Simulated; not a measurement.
# SrHGeV, r2SCAN0: a self-consistent calculation at fixed positions

Program: an electronic-structure code (development build), plane waves with its own PAW datasets. The cell is a known structure type with other elements put in, at an estimated volume. It was generated, and needn't be a real material.

## Input

Lengths are in Å, energies in eV and positions fractional. Keys for the starting density, mixing and convergence are left out.

```yaml
crystal:
  lattice:
    - [4.11301909, 0.0, 0.0]
    - [-2.05650954, 3.56198265, 0.0]
    - [0.0, 0.0, 4.84072019]
  atoms:
    - { symbol: Sr, position: [0.0, 0.0, 0.0], spin: 0.0 }
    - { symbol: H, position: [0.6667, 0.3333, 0.9056], spin: 0.0 }
    - { symbol: Ge, position: [0.3333, 0.6667, 0.4402], spin: 0.0 }
    - { symbol: V, position: [0.6667, 0.3333, 0.5585], spin: 2.0 }
kpoints:
  mp_grid: { grid: [5, 5, 4], shift: [0, 0, 0] }
magnetization:
  spin_polarized: true
scf:
  occupations: { method: fermi_dirac }
hamiltonian:
  pseudopotentials: { kind: paw }
  xc: r2scan0
basis:
  ecutwfc: 500
```

## Result

- Free energy: -10789.3252 eV per cell, -2697.3313 eV per atom (its zero depends on the PAW datasets)
- Energy extrapolated to zero smearing: -10789.3247 eV per cell
- Valence electrons: 38
- k-points at the start of the run: 33
- Spin: collinear
- Total spin moment of the cell: about 2.0 μB

Electrons near each atom are the smooth valence density's integral over a sphere (radii in Å: Sr 1.40, H 0.66, Ge 1.40, V 1.40). The spheres may overlap, only waves up to 11 Å⁻¹ are summed, and the values aren't ionic charges. The spin moments are the program's own, from other spheres that don't overlap.

| Atom | Electrons | Spin moment, μB |
|---|---|---|
| Sr 1 | 8.12 | 0.00 |
| H 2 | 0.74 | -0.01 |
| Ge 3 | 13.29 | -0.20 |
| V 4 | 12.27 | 1.45 |

Long-wave Fourier components of the smooth valence density, as its integral over the cell times exp(-iG·r), in electrons:

| h k l | d, Å | Re | Im |
|---|---|---|---|
| 0 0 1 | 4.841 | -13.4 | -0.05 |
| 1 0 0 | 3.562 | -4.83 | -0.48 |
| 0 1 0 | 3.562 | -4.83 | 0.48 |
| 1 -1 0 | 3.562 | -4.88 | 0.52 |
| 1 0 1 | 2.869 | 6.31 | 1.74 |
| 1 0 -1 | 2.869 | 18.1 | 1.65 |
| 0 1 1 | 2.869 | 18.1 | -1.65 |
| 0 1 -1 | 2.869 | 6.31 | -1.74 |
| 1 -1 1 | 2.869 | 18.1 | -1.69 |
| 1 -1 -1 | 2.869 | 6.36 | -1.74 |
| 0 0 2 | 2.420 | 15.0 | 1.77 |
| 1 1 0 | 2.057 | 16.3 | 0.00 |
| 1 -2 0 | 2.057 | 16.3 | 0.01 |
| 2 -1 0 | 2.057 | 16.3 | 0.01 |

This state isn't known to be the ground state.
